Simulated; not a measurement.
# Os4Sb8, PBE: a self-consistent calculation at fixed positions

Program: an electronic-structure code (development build), plane waves with its own PAW datasets. The cell is strained, with displaced atoms. It was generated, and needn't be a real material.

## Input

Lengths are in Å, energies in eV and positions fractional. Keys for the starting density, mixing and convergence are left out.

```yaml
crystal:
  lattice:
    - [5.915457, -0.018054, 0.010285]
    - [-0.020359, 6.736213, 0.027596]
    - [0.0111, 0.026412, 6.453316]
  atoms:
    - { symbol: Os, position: [0.006721, 0.001401, 0.998585] }
    - { symbol: Os, position: [0.990202, 0.006376, 0.50282] }
    - { symbol: Os, position: [0.496966, 0.49765, 0.248992] }
    - { symbol: Os, position: [0.501891, 0.498398, 0.74473] }
    - { symbol: Sb, position: [0.184834, 0.357095, 0.995271] }
    - { symbol: Sb, position: [0.182937, 0.357693, 0.50011] }
    - { symbol: Sb, position: [0.822709, 0.632672, 0.999681] }
    - { symbol: Sb, position: [0.805018, 0.644986, 0.498166] }
    - { symbol: Sb, position: [0.68448, 0.133907, 0.243545] }
    - { symbol: Sb, position: [0.686582, 0.137963, 0.750578] }
    - { symbol: Sb, position: [0.330464, 0.8661, 0.245965] }
    - { symbol: Sb, position: [0.316757, 0.856993, 0.747015] }
kpoints:
  mp_grid: { grid: [3, 3, 3], shift: [0.0, 0.0, 0.0] }
magnetization:
  spin_polarized: false
scf:
  occupations: { method: tetrahedron }
  lower_state_search: "off"
hamiltonian:
  pseudopotentials: { kind: paw }
  xc: pbe
basis:
  ecutwfc: 420
```

## Result

- Free energy: -97413.5435 eV per cell, -8117.7953 eV per atom (its zero depends on the PAW datasets)
- Valence electrons: 184
- k-points at the start of the run: 14
- Spin: not polarised

Electrons near each atom are the smooth valence density's integral over a sphere (radii in Å: Os 1.40, Sb 1.40). The spheres may overlap, only waves up to 11 Å⁻¹ are summed, and the values aren't ionic charges.

| Atom | Electrons |
|---|---|
| Os 1 | 15.00 |
| Os 2 | 14.99 |
| Os 3 | 14.98 |
| Os 4 | 15.02 |
| Sb 5 | 13.31 |
| Sb 6 | 13.29 |
| Sb 7 | 13.26 |
| Sb 8 | 13.30 |
| Sb 9 | 13.32 |
| Sb 10 | 13.31 |
| Sb 11 | 13.26 |
| Sb 12 | 13.26 |

Long-wave Fourier components of the smooth valence density, as its integral over the cell times exp(-iG·r), in electrons:

| h k l | d, Å | Re | Im |
|---|---|---|---|
| 0 1 0 | 6.736 | 0.87 | -1.20 |
| 0 0 1 | 6.453 | 0.26 | 0.66 |
| 1 0 0 | 5.915 | -1.20 | 0.92 |
| 0 1 1 | 4.679 | 0.20 | -1.06 |
| 0 1 -1 | 4.641 | 0.02 | -0.01 |
| 1 -1 0 | 4.458 | 25.9 | 2.23 |
| 1 1 0 | 4.431 | 23.9 | -1.13 |
| 1 0 1 | 4.368 | 1.50 | -0.01 |
| 1 0 -1 | 4.353 | 0.72 | -2.85 |
| 1 -1 -1 | 3.673 | -2.62 | -2.70 |
| 1 1 1 | 3.667 | -0.31 | 1.73 |
| 1 -1 1 | 3.663 | -1.98 | -1.91 |
| 1 1 -1 | 3.639 | -0.07 | -1.82 |
| 0 2 0 | 3.368 | 27.0 | -0.77 |

This state isn't known to be the ground state.
